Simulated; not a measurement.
# S2AlF5, PBE: a self-consistent calculation at fixed positions

Program: an electronic-structure code (development build), plane waves with its own PAW datasets. The cell is a known structure type with other elements put in, then strained and with its atoms displaced. It was generated, and needn't be a real material.

## Input

Lengths are in Å, energies in eV and positions fractional. Keys for the starting density, mixing and convergence are left out.

```yaml
crystal:
  lattice:
    - [5.48038, 0.045205, -0.004445]
    - [0.045205, 5.468452, 0.037759]
    - [-0.002757, 0.023415, 3.417516]
  atoms:
    - { symbol: S, position: [0.002969, 0.521974, 0.503732] }
    - { symbol: S, position: [0.488811, 0.004875, 0.506468] }
    - { symbol: Al, position: [0.007516, 0.001116, 0.984354] }
    - { symbol: F, position: [0.022285, 0.003217, 0.4896] }
    - { symbol: F, position: [0.198388, 0.233326, 0.986865] }
    - { symbol: F, position: [0.78097, 0.229816, 0.990947] }
    - { symbol: F, position: [0.776895, 0.779633, 0.95161] }
    - { symbol: F, position: [0.212955, 0.747129, 0.991312] }
kpoints:
  mp_grid: { grid: [4, 4, 5], shift: [0.5, 0.0, 0.0] }
magnetization:
  spin_polarized: false
scf:
  occupations: { method: fermi_dirac }
  lower_state_search: "off"
hamiltonian:
  pseudopotentials: { kind: paw }
  xc: pbe
basis:
  ecutwfc: 420
```

## Result

- Free energy: -6378.1955 eV per cell, -797.2744 eV per atom (its zero depends on the PAW datasets)
- Energy extrapolated to zero smearing: -6378.0710 eV per cell
- Valence electrons: 50
- k-points at the start of the run: 40
- Spin: not polarised

Electrons near each atom are the smooth valence density's integral over a sphere (radii in Å: S 1.32, Al 1.40, F 0.96). The spheres may overlap, only waves up to 11 Å⁻¹ are summed, and the values aren't ionic charges.

| Atom | Electrons |
|---|---|
| S 1 | 4.65 |
| S 2 | 4.67 |
| Al 3 | 6.41 |
| F 4 | 6.90 |
| F 5 | 6.75 |
| F 6 | 6.70 |
| F 7 | 6.68 |
| F 8 | 6.68 |

Long-wave Fourier components of the smooth valence density, as its integral over the cell times exp(-iG·r), in electrons:

| h k l | d, Å | Re | Im |
|---|---|---|---|
| 1 0 0 | 5.480 | 13.9 | -1.06 |
| 0 1 0 | 5.468 | 10.8 | 0.25 |
| 1 1 0 | 3.903 | 0.87 | 0.03 |
| 1 -1 0 | 3.839 | 0.54 | 0.55 |
| 0 0 1 | 3.417 | 11.8 | 2.71 |
| 0 1 1 | 2.916 | -3.97 | -0.33 |
| 1 0 -1 | 2.902 | 1.08 | 0.78 |
| 1 0 1 | 2.897 | -1.26 | 1.17 |
| 0 1 -1 | 2.880 | -1.79 | -0.56 |
| 2 0 0 | 2.740 | -9.06 | -2.99 |
| 0 2 0 | 2.734 | -10.6 | -1.59 |
| 1 1 1 | 2.582 | -0.75 | -0.58 |
| 1 -1 -1 | 2.566 | -0.95 | 1.71 |
| 1 1 -1 | 2.560 | 0.12 | 2.63 |

This state isn't known to be the ground state.
